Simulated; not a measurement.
# Cu8Ba2Hg6, r2SCAN: a self-consistent calculation at fixed positions

Program: an electronic-structure code (development build), plane waves with its own PAW datasets. The cell is a known structure type with other elements put in, then strained and with its atoms displaced. It was generated, and needn't be a real material.

## Input

Lengths are in Å, energies in eV and positions fractional. Keys for the starting density, mixing and convergence are left out.

```yaml
crystal:
  lattice:
    - [4.24197, -0.025192, 0.035671]
    - [2.164014, -7.125425, -0.029129]
    - [-0.091176, -0.070281, -10.921625]
  atoms:
    - { symbol: Cu, position: [0.108031, 0.822916, 0.458717] }
    - { symbol: Cu, position: [0.007702, 0.213453, 0.977503] }
    - { symbol: Cu, position: [0.843746, 0.233864, 0.530305] }
    - { symbol: Cu, position: [0.259017, 0.728365, 0.008958] }
    - { symbol: Ba, position: [0.192563, 0.480503, 0.724415] }
    - { symbol: Ba, position: [0.816417, 0.485826, 0.227186] }
    - { symbol: Hg, position: [0.040005, 0.896275, 0.229736] }
    - { symbol: Hg, position: [0.963768, 0.112316, 0.756499] }
    - { symbol: Hg, position: [0.673271, 0.702284, 0.552854] }
    - { symbol: Hg, position: [0.3993, 0.314311, 0.051154] }
    - { symbol: Hg, position: [0.345872, 0.352715, 0.483295] }
    - { symbol: Hg, position: [0.70984, 0.680328, 0.942611] }
    - { symbol: Cu, position: [0.512735, 0.945277, 0.646736] }
    - { symbol: Cu, position: [0.589783, 0.018503, 0.110602] }
    - { symbol: Cu, position: [0.478221, 0.986118, 0.382816] }
    - { symbol: Cu, position: [0.491099, 0.038848, 0.885558] }
kpoints:
  mp_grid: { grid: [5, 3, 2], shift: [0.5, 0.5, 0.5] }
magnetization:
  spin_polarized: false
scf:
  occupations: { method: fermi_dirac }
  lower_state_search: "off"
hamiltonian:
  pseudopotentials: { kind: paw }
  xc: r2scan
basis:
  ecutwfc: 500
```

## Result

- Free energy: -147936.5507 eV per cell, -9246.0344 eV per atom (its zero depends on the PAW datasets)
- Energy extrapolated to zero smearing: -147936.4431 eV per cell
- Valence electrons: 292
- k-points at the start of the run: 15
- Spin: not polarised

Electrons near each atom are the smooth valence density's integral over a sphere (radii in Å: Cu 1.40, Ba 1.40, Hg 1.40). The spheres may overlap, only waves up to 11 Å⁻¹ are summed, and the values aren't ionic charges.

| Atom | Electrons |
|---|---|
| Cu 1 | 18.62 |
| Cu 2 | 18.97 |
| Cu 3 | 19.00 |
| Cu 4 | 19.32 |
| Ba 5 | 7.48 |
| Ba 6 | 7.39 |
| Hg 7 | 18.80 |
| Hg 8 | 18.81 |
| Hg 9 | 19.16 |
| Hg 10 | 19.14 |
| Hg 11 | 19.00 |
| Hg 12 | 19.17 |
| Cu 13 | 19.12 |
| Cu 14 | 19.00 |
| Cu 15 | 18.38 |
| Cu 16 | 18.69 |

Long-wave Fourier components of the smooth valence density, as its integral over the cell times exp(-iG·r), in electrons:

| h k l | d, Å | Re | Im |
|---|---|---|---|
| 0 0 1 | 10.920 | 6.00 | 8.08 |
| 0 1 0 | 7.112 | 63.1 | -0.09 |
| 0 1 1 | 5.996 | 13.0 | -9.54 |
| 0 1 -1 | 5.924 | -13.2 | -7.53 |
| 0 0 2 | 5.460 | 77.8 | -7.29 |
| 0 1 2 | 4.359 | -29.1 | 3.82 |
| 0 1 -2 | 4.303 | -20.1 | -9.99 |
| 1 1 0 | 4.078 | -19.4 | -2.63 |
| 1 0 0 | 4.051 | -23.5 | -0.66 |
| 1 1 -1 | 3.836 | -33.8 | 14.3 |
| 1 0 -1 | 3.823 | 9.23 | -5.39 |
| 1 1 1 | 3.805 | 20.7 | -11.2 |
| 1 0 1 | 3.774 | -18.1 | -9.59 |
| 0 0 3 | 3.640 | -0.46 | 1.44 |

This state isn't known to be the ground state.
